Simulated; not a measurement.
# B8Os6Sc2, r2SCAN: a self-consistent calculation at fixed positions

Program: an electronic-structure code (development build), plane waves with its own PAW datasets. The cell is strained, with displaced atoms. It was generated, and needn't be a real material.

## Input

Lengths are in Å, energies in eV and positions fractional. Keys for the starting density, mixing and convergence are left out.

```yaml
crystal:
  lattice:
    - [2.847388, -0.086258, 0.014908]
    - [1.596149, -5.839758, 0.037235]
    - [-0.049615, 0.049576, -9.598752]
  atoms:
    - { symbol: B, position: [0.650547, 0.706716, 0.760363] }
    - { symbol: B, position: [0.368024, 0.295765, 0.267868] }
    - { symbol: Os, position: [0.165616, 0.601157, 0.401284] }
    - { symbol: Os, position: [0.789816, 0.43258, 0.899084] }
    - { symbol: Os, position: [0.766012, 0.405781, 0.605597] }
    - { symbol: Os, position: [0.261937, 0.603136, 0.106302] }
    - { symbol: B, position: [0.410951, 0.256353, 0.762052] }
    - { symbol: B, position: [0.618531, 0.735691, 0.264813] }
    - { symbol: Sc, position: [0.582611, 0.976675, 0.00951] }
    - { symbol: Sc, position: [0.543926, 0.980908, 0.505068] }
    - { symbol: B, position: [0.103147, 0.690595, 0.90024] }
    - { symbol: B, position: [0.819545, 0.317668, 0.401465] }
    - { symbol: B, position: [0.85231, 0.318508, 0.120343] }
    - { symbol: B, position: [0.172757, 0.739963, 0.587504] }
    - { symbol: Os, position: [0.993972, 0.972541, 0.763767] }
    - { symbol: Os, position: [0.984798, 0.037779, 0.236359] }
kpoints:
  mp_grid: { grid: [7, 3, 2], shift: [0.5, 0.5, 0.5] }
magnetization:
  spin_polarized: false
scf:
  occupations: { method: gaussian, width: 0.0345 }
  lower_state_search: "off"
hamiltonian:
  pseudopotentials: { kind: paw }
  xc: r2scan
basis:
  ecutwfc: 500
```

## Result

- Free energy: -73921.0907 eV per cell, -4620.0682 eV per atom (its zero depends on the PAW datasets)
- Energy extrapolated to zero smearing: -73921.0885 eV per cell
- Valence electrons: 142
- k-points at the start of the run: 21
- Spin: not polarised

Electrons near each atom are the smooth valence density's integral over a sphere (radii in Å: B 1.15, Os 1.40, Sc 1.40). The spheres may overlap, only waves up to 11 Å⁻¹ are summed, and the values aren't ionic charges.

| Atom | Electrons |
|---|---|
| B 1 | 3.49 |
| B 2 | 3.55 |
| Os 3 | 15.87 |
| Os 4 | 15.74 |
| Os 5 | 15.44 |
| Os 6 | 15.71 |
| B 7 | 3.41 |
| B 8 | 3.51 |
| Sc 9 | 10.22 |
| Sc 10 | 10.17 |
| B 11 | 3.84 |
| B 12 | 3.50 |
| B 13 | 3.50 |
| B 14 | 3.49 |
| Os 15 | 15.76 |
| Os 16 | 15.79 |

Long-wave Fourier components of the smooth valence density, as its integral over the cell times exp(-iG·r), in electrons:

| h k l | d, Å | Re | Im |
|---|---|---|---|
| 0 0 1 | 9.598 | 1.90 | -0.57 |
| 0 1 0 | 5.788 | -5.16 | 4.98 |
| 0 1 -1 | 4.979 | -5.71 | 1.93 |
| 0 1 1 | 4.935 | 7.78 | 0.98 |
| 0 0 2 | 4.799 | -0.03 | -0.62 |
| 0 1 -2 | 3.712 | -13.7 | 6.84 |
| 0 1 2 | 3.677 | -17.5 | 1.61 |
| 0 0 3 | 3.199 | -6.25 | -0.29 |
| 0 2 0 | 2.894 | 33.2 | 0.94 |
| 0 1 -3 | 2.812 | -19.7 | 0.26 |
| 1 1 0 | 2.800 | 17.5 | 2.79 |
| 0 1 3 | 2.788 | 12.5 | -2.38 |
| 0 2 -1 | 2.779 | 25.6 | -3.98 |
| 0 2 1 | 2.764 | -18.5 | 1.10 |

This state isn't known to be the ground state.
